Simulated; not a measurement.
# Pt4Sn4Eu4, r2SCAN: a self-consistent calculation at fixed positions

Program: an electronic-structure code (development build), plane waves with its own PAW datasets. The cell is a known structure type with other elements put in, at an estimated volume. It was generated, and needn't be a real material.

## Input

Lengths are in Å, energies in eV and positions fractional. Keys for the starting density, mixing and convergence are left out.

```yaml
crystal:
  lattice:
    - [7.624587, 0.0, 0.0]
    - [0.0, 4.69692, 0.0]
    - [0.0, 0.0, 7.978597]
  atoms:
    - { symbol: Pt, position: [0.29831, 0.25, 0.39391] }
    - { symbol: Pt, position: [0.20169, 0.75, 0.89391] }
    - { symbol: Pt, position: [0.79831, 0.25, 0.10609] }
    - { symbol: Pt, position: [0.70169, 0.75, 0.60609] }
    - { symbol: Sn, position: [0.16234, 0.25, 0.07482] }
    - { symbol: Sn, position: [0.33766, 0.75, 0.57482] }
    - { symbol: Sn, position: [0.66234, 0.25, 0.42518] }
    - { symbol: Sn, position: [0.83766, 0.75, 0.92518] }
    - { symbol: Eu, position: [0.0183, 0.25, 0.68232] }
    - { symbol: Eu, position: [0.4817, 0.75, 0.18232] }
    - { symbol: Eu, position: [0.5183, 0.25, 0.81768] }
    - { symbol: Eu, position: [0.9817, 0.75, 0.31768] }
kpoints:
  mp_grid: { grid: [3, 4, 3], shift: [0.5, 0.0, 0.0] }
magnetization:
  spin_polarized: false
scf:
  occupations: { method: cold, width: 0.1852 }
hamiltonian:
  pseudopotentials: { kind: paw }
  xc: r2scan
basis:
  ecutwfc: 500
```

## Result

- Free energy: -109405.4795 eV per cell, -9117.1233 eV per atom (its zero depends on the PAW datasets)
- Energy extrapolated to zero smearing: -109405.4415 eV per cell
- Valence electrons: 196
- k-points at the start of the run: 19 (the crystal's symmetry wasn't imposed)
- Spin: not polarised

Electrons near each atom are the smooth valence density's integral over a sphere (radii in Å: Pt 1.40, Sn 1.40, Eu 1.40). The spheres may overlap, only waves up to 11 Å⁻¹ are summed, and the values aren't ionic charges.

| Atom | Electrons |
|---|---|
| Pt 1 | 17.03 |
| Pt 2 | 17.03 |
| Pt 3 | 17.03 |
| Pt 4 | 17.03 |
| Sn 5 | 12.37 |
| Sn 6 | 12.37 |
| Sn 7 | 12.37 |
| Sn 8 | 12.37 |
| Eu 9 | 14.67 |
| Eu 10 | 14.67 |
| Eu 11 | 14.67 |
| Eu 12 | 14.67 |

Long-wave Fourier components of the smooth valence density, as its integral over the cell times exp(-iG·r), in electrons:

| h k l | d, Å | Re | Im |
|---|---|---|---|
| 1 0 1 | 5.512 | 13.5 | 0.00 |
| 1 0 -1 | 5.512 | 13.5 | 0.00 |
| 0 1 1 | 4.048 | -8.47 | 0.00 |
| 0 1 -1 | 4.048 | 8.48 | 0.00 |
| 0 0 2 | 3.989 | 4.95 | 0.00 |
| 2 0 0 | 3.812 | -16.2 | 0.00 |
| 1 1 1 | 3.575 | 11.4 | 0.00 |
| 1 1 -1 | 3.575 | 11.4 | 0.00 |
| 1 -1 1 | 3.575 | -11.4 | 0.00 |
| 1 -1 -1 | 3.575 | -11.4 | 0.00 |
| 1 0 2 | 3.535 | 17.1 | 0.00 |
| 1 0 -2 | 3.535 | -17.1 | 0.00 |
| 2 0 1 | 3.440 | 11.5 | 0.00 |
| 2 0 -1 | 3.440 | -11.5 | 0.00 |

This state isn't known to be the ground state.
